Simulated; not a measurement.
# Rb2Sc2S4, BLYP: a self-consistent calculation at fixed positions

Program: an electronic-structure code (development build), plane waves with its own PAW datasets. The cell is strained, with displaced atoms. It was generated, and needn't be a real material.

## Input

Lengths are in Å, energies in eV and positions fractional. Keys for the starting density, mixing and convergence are left out.

```yaml
crystal:
  lattice:
    - [5.516554, 3.179206, -0.02419]
    - [-1.845034, 3.189915, -0.005839]
    - [-0.015001, -2.148563, 7.323182]
  atoms:
    - { symbol: Rb, position: [0.000764, 0.986947, 0.982349] }
    - { symbol: Rb, position: [0.499902, 0.521901, 0.009087] }
    - { symbol: Sc, position: [0.258427, 0.742042, 0.477752] }
    - { symbol: Sc, position: [0.739063, 0.271064, 0.522215] }
    - { symbol: S, position: [0.106633, 0.339473, 0.691069] }
    - { symbol: S, position: [0.619974, 0.835566, 0.704357] }
    - { symbol: S, position: [0.380271, 0.159212, 0.339473] }
    - { symbol: S, position: [0.884907, 0.648381, 0.312591] }
kpoints:
  mp_grid: { grid: [3, 5, 3], shift: [0.5, 0.5, 0.0] }
magnetization:
  spin_polarized: false
scf:
  occupations: { method: fermi_dirac, width: 0.1212 }
  lower_state_search: "off"
hamiltonian:
  pseudopotentials: { kind: paw }
  xc: blyp
basis:
  ecutwfc: 420
```

## Result

- Free energy: -14481.7549 eV per cell, -1810.2194 eV per atom (its zero depends on the PAW datasets)
- Energy extrapolated to zero smearing: -14481.7546 eV per cell
- Valence electrons: 64
- k-points at the start of the run: 23
- Spin: not polarised

Electrons near each atom are the smooth valence density's integral over a sphere (radii in Å: Rb 1.40, Sc 1.40, S 1.32). The spheres may overlap, only waves up to 11 Å⁻¹ are summed, and the values aren't ionic charges.

| Atom | Electrons |
|---|---|
| Rb 1 | 7.56 |
| Rb 2 | 7.53 |
| Sc 3 | 9.88 |
| Sc 4 | 9.75 |
| S 5 | 5.48 |
| S 6 | 5.55 |
| S 7 | 5.67 |
| S 8 | 5.45 |

Long-wave Fourier components of the smooth valence density, as its integral over the cell times exp(-iG·r), in electrons:

| h k l | d, Å | Re | Im |
|---|---|---|---|
| 0 0 1 | 7.316 | -12.4 | 1.10 |
| 1 0 0 | 6.294 | -0.64 | 0.18 |
| 1 0 -1 | 5.173 | 3.69 | -0.23 |
| 1 0 1 | 4.451 | -1.32 | 1.40 |
| 0 0 2 | 3.658 | 14.3 | 1.96 |
| 0 1 -1 | 3.576 | -0.71 | 0.71 |
| 0 1 0 | 3.571 | -1.57 | 1.08 |
| 1 0 -2 | 3.393 | -5.72 | -1.77 |
| 1 -1 0 | 3.159 | -2.34 | -0.44 |
| 1 1 -1 | 3.157 | -2.55 | 0.15 |
| 2 0 0 | 3.147 | -2.68 | -0.18 |
| 1 -1 1 | 3.064 | 10.5 | 2.08 |
| 2 0 -1 | 3.064 | 10.2 | -1.16 |
| 1 1 0 | 3.055 | 10.5 | -1.15 |

This state isn't known to be the ground state.
